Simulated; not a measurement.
# C7As2Mg2, r2SCAN: a self-consistent calculation at fixed positions

Program: an electronic-structure code (development build), plane waves with its own PAW datasets. The cell is a known structure type with other elements put in, at an estimated volume. It was generated, and needn't be a real material.

## Input

Lengths are in Å, energies in eV and positions fractional. Keys for the starting density, mixing and convergence are left out.

```yaml
crystal:
  lattice:
    - [3.299518, 4.263214, 0.0]
    - [3.299518, -4.263214, 0.0]
    - [1.144718, 0.0, -4.632535]
  atoms:
    - { symbol: C, position: [0.395, 0.065, 0.292] }
    - { symbol: C, position: [0.935, 0.605, 0.708] }
    - { symbol: C, position: [0.605, 0.935, 0.708] }
    - { symbol: C, position: [0.065, 0.395, 0.292] }
    - { symbol: As, position: [0.23, 0.23, 0.108] }
    - { symbol: As, position: [0.77, 0.77, 0.892] }
    - { symbol: C, position: [0.406, 0.406, 0.761] }
    - { symbol: C, position: [0.594, 0.594, 0.239] }
    - { symbol: C, position: [0.0, 0.0, 0.0] }
    - { symbol: Mg, position: [0.303, 0.697, 0.5] }
    - { symbol: Mg, position: [0.697, 0.303, 0.5] }
kpoints:
  mp_grid: { grid: [4, 4, 4], shift: [0.0, 0.0, 0.0] }
magnetization:
  spin_polarized: false
scf:
  occupations: { method: fermi_dirac }
  lower_state_search: "off"
hamiltonian:
  pseudopotentials: { kind: paw }
  xc: r2scan
basis:
  ecutwfc: 500
```

## Result

- Free energy: -15311.3220 eV per cell, -1391.9384 eV per atom (its zero depends on the PAW datasets)
- Energy extrapolated to zero smearing: -15311.2228 eV per cell
- Valence electrons: 78
- k-points at the start of the run: 24
- Spin: not polarised

Electrons near each atom are the smooth valence density's integral over a sphere (radii in Å: C 1.06, As 1.40, Mg 1.40). The spheres may overlap, only waves up to 11 Å⁻¹ are summed, and the values aren't ionic charges.

| Atom | Electrons |
|---|---|
| C 1 | 3.88 |
| C 2 | 3.88 |
| C 3 | 3.88 |
| C 4 | 3.88 |
| As 5 | 16.45 |
| As 6 | 16.45 |
| C 7 | 3.70 |
| C 8 | 3.70 |
| C 9 | 4.06 |
| Mg 10 | 9.98 |
| Mg 11 | 9.98 |

Long-wave Fourier components of the smooth valence density, as its integral over the cell times exp(-iG·r), in electrons:

| h k l | d, Å | Re | Im |
|---|---|---|---|
| 0 1 0 | 5.122 | -3.80 | 0.00 |
| 1 0 0 | 5.122 | -3.80 | 0.00 |
| 0 0 1 | 4.633 | 2.55 | 0.00 |
| 1 -1 0 | 4.263 | 14.1 | 0.00 |
| 0 1 1 | 3.819 | -6.81 | 0.00 |
| 1 0 1 | 3.819 | -6.81 | 0.00 |
| 1 1 0 | 3.203 | -10.7 | 0.00 |
| 0 1 -1 | 3.148 | 23.7 | 0.00 |
| 1 0 -1 | 3.148 | 23.7 | 0.00 |
| 1 -1 1 | 3.137 | 31.5 | 0.00 |
| 1 -1 -1 | 3.137 | 31.5 | 0.00 |
| 1 1 1 | 2.992 | -34.2 | 0.00 |
| 1 -2 0 | 2.598 | 11.3 | 0.00 |
| 2 -1 0 | 2.598 | 11.3 | 0.00 |

This state isn't known to be the ground state.
